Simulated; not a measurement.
# Ba2S6Ta2, r2SCAN: a self-consistent calculation at fixed positions

Program: an electronic-structure code (development build), plane waves with its own PAW datasets. The cell matches entry 4343774 of the Crystallography Open Database, at 1.041 times its volume per atom.

## Input

Lengths are in Å, energies in eV and positions fractional. Keys for the starting density, mixing and convergence are left out.

```yaml
crystal:
  lattice:
    - [6.93887, 0.0, 0.0]
    - [-3.469435, 6.009237, 0.0]
    - [0.0, 0.0, 5.82192]
  atoms:
    - { symbol: Ba, position: [0.3333, 0.6667, 0.75] }
    - { symbol: Ba, position: [0.6666, 0.3333, 0.25] }
    - { symbol: S, position: [0.1686, 0.3372, 0.25] }
    - { symbol: S, position: [0.8314, 0.1686, 0.75] }
    - { symbol: S, position: [0.6628, 0.8314, 0.25] }
    - { symbol: S, position: [0.8314, 0.6628, 0.75] }
    - { symbol: S, position: [0.1686, 0.8314, 0.25] }
    - { symbol: S, position: [0.3372, 0.1686, 0.75] }
    - { symbol: Ta, position: [0.0, 0.0, 0.0] }
    - { symbol: Ta, position: [0.0, 0.0, 0.5] }
kpoints:
  mp_grid: { grid: [3, 3, 3], shift: [0.0, 0.0, 0.5] }
magnetization:
  spin_polarized: false
scf:
  occupations: { method: fermi_dirac }
  lower_state_search: "off"
hamiltonian:
  pseudopotentials: { kind: paw }
  xc: r2scan
basis:
  ecutwfc: 500
```

## Result

- Free energy: -37269.9308 eV per cell, -3726.9931 eV per atom (its zero depends on the PAW datasets)
- Energy extrapolated to zero smearing: -37269.8676 eV per cell
- Valence electrons: 82
- k-points at the start of the run: 8
- Spin: not polarised

Electrons near each atom are the smooth valence density's integral over a sphere (radii in Å: Ba 1.40, S 1.32, Ta 1.40). The spheres may overlap, only waves up to 11 Å⁻¹ are summed, and the values aren't ionic charges.

| Atom | Electrons |
|---|---|
| Ba 1 | 7.27 |
| Ba 2 | 7.27 |
| S 3 | 5.45 |
| S 4 | 5.45 |
| S 5 | 5.45 |
| S 6 | 5.45 |
| S 7 | 5.45 |
| S 8 | 5.45 |
| Ta 9 | 11.23 |
| Ta 10 | 11.23 |

Long-wave Fourier components of the smooth valence density, as its integral over the cell times exp(-iG·r), in electrons:

| h k l | d, Å | Re | Im |
|---|---|---|---|
| 1 0 0 | 6.009 | 18.6 | 0.00 |
| 1 -1 0 | 6.009 | 18.6 | 0.00 |
| 0 1 0 | 6.009 | 18.6 | 0.00 |
| 1 0 1 | 4.181 | 2.13 | 0.00 |
| 1 0 -1 | 4.181 | -2.13 | 0.00 |
| 1 -1 1 | 4.181 | -2.13 | 0.00 |
| 1 -1 -1 | 4.181 | 2.13 | 0.00 |
| 0 1 1 | 4.181 | -2.13 | 0.00 |
| 0 1 -1 | 4.181 | 2.13 | 0.00 |
| 2 -1 0 | 3.469 | 17.0 | 0.01 |
| 1 1 0 | 3.469 | 17.0 | 0.00 |
| 1 -2 0 | 3.469 | 17.0 | 0.00 |
| 2 0 0 | 3.005 | 1.69 | 0.00 |
| 2 -2 0 | 3.005 | 1.69 | 0.00 |

This state isn't known to be the ground state.
